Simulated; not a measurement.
# Ni4Nb4P8, PBE: a self-consistent calculation at fixed positions

Program: an electronic-structure code (development build), plane waves with its own PAW datasets. The cell is strained, with displaced atoms. It was generated, and needn't be a real material.

## Input

Lengths are in Å, energies in eV and positions fractional. Keys for the starting density, mixing and convergence are left out.

```yaml
crystal:
  lattice:
    - [5.381365, -0.004939, -0.014706]
    - [-0.003054, 3.317294, -0.019465]
    - [-0.03303, -0.070707, 12.204154]
  atoms:
    - { symbol: Ni, position: [0.030794, 0.250092, 0.415463] }
    - { symbol: Ni, position: [0.463409, 0.763923, 0.915121] }
    - { symbol: Ni, position: [0.53195, 0.214231, 0.080452] }
    - { symbol: Ni, position: [0.980616, 0.728133, 0.595666] }
    - { symbol: Nb, position: [0.025877, 0.206548, 0.154203] }
    - { symbol: Nb, position: [0.469542, 0.767324, 0.66419] }
    - { symbol: Nb, position: [0.521612, 0.265646, 0.32309] }
    - { symbol: Nb, position: [0.000872, 0.720367, 0.826626] }
    - { symbol: P, position: [0.209877, 0.251218, 0.959731] }
    - { symbol: P, position: [0.313639, 0.749299, 0.453556] }
    - { symbol: P, position: [0.708386, 0.26574, 0.531523] }
    - { symbol: P, position: [0.813526, 0.811135, 0.037602] }
    - { symbol: P, position: [0.141261, 0.231955, 0.697309] }
    - { symbol: P, position: [0.365459, 0.737824, 0.181464] }
    - { symbol: P, position: [0.630047, 0.213588, 0.798582] }
    - { symbol: P, position: [0.858825, 0.7698, 0.320312] }
kpoints:
  mp_grid: { grid: [4, 5, 2], shift: [0.0, 0.5, 0.0] }
magnetization:
  spin_polarized: false
scf:
  occupations: { method: fermi_dirac }
  lower_state_search: "off"
hamiltonian:
  pseudopotentials: { kind: paw }
  xc: pbe
basis:
  ecutwfc: 420
```

## Result

- Free energy: -47623.6524 eV per cell, -2976.4783 eV per atom (its zero depends on the PAW datasets)
- Energy extrapolated to zero smearing: -47623.5601 eV per cell
- Valence electrons: 164
- k-points at the start of the run: 22
- Spin: not polarised

Electrons near each atom are the smooth valence density's integral over a sphere (radii in Å: Ni 1.38, Nb 1.40, P 1.39). The spheres may overlap, only waves up to 11 Å⁻¹ are summed, and the values aren't ionic charges.

| Atom | Electrons |
|---|---|
| Ni 1 | 18.33 |
| Ni 2 | 18.25 |
| Ni 3 | 18.40 |
| Ni 4 | 18.17 |
| Nb 5 | 11.70 |
| Nb 6 | 11.68 |
| Nb 7 | 11.66 |
| Nb 8 | 11.66 |
| P 9 | 5.07 |
| P 10 | 4.83 |
| P 11 | 4.81 |
| P 12 | 5.17 |
| P 13 | 5.33 |
| P 14 | 5.11 |
| P 15 | 4.97 |
| P 16 | 5.03 |

Long-wave Fourier components of the smooth valence density, as its integral over the cell times exp(-iG·r), in electrons:

| h k l | d, Å | Re | Im |
|---|---|---|---|
| 0 0 1 | 12.203 | 1.62 | 1.82 |
| 0 0 2 | 6.102 | 11.5 | -2.06 |
| 1 0 0 | 5.381 | 0.15 | -4.04 |
| 1 0 -1 | 4.934 | -35.8 | -2.74 |
| 1 0 1 | 4.914 | -30.8 | 1.11 |
| 0 0 3 | 4.068 | 4.63 | -3.82 |
| 1 0 -2 | 4.047 | -6.25 | 1.60 |
| 1 0 2 | 4.025 | 4.56 | -1.40 |
| 0 1 0 | 3.317 | 4.71 | 0.20 |
| 1 0 -3 | 3.254 | -20.3 | 5.80 |
| 1 0 3 | 3.236 | -17.4 | -2.85 |
| 0 1 -1 | 3.211 | 50.9 | 2.63 |
| 0 1 1 | 3.192 | -37.4 | -3.62 |
| 0 0 4 | 3.051 | -39.4 | -0.54 |

This state isn't known to be the ground state.
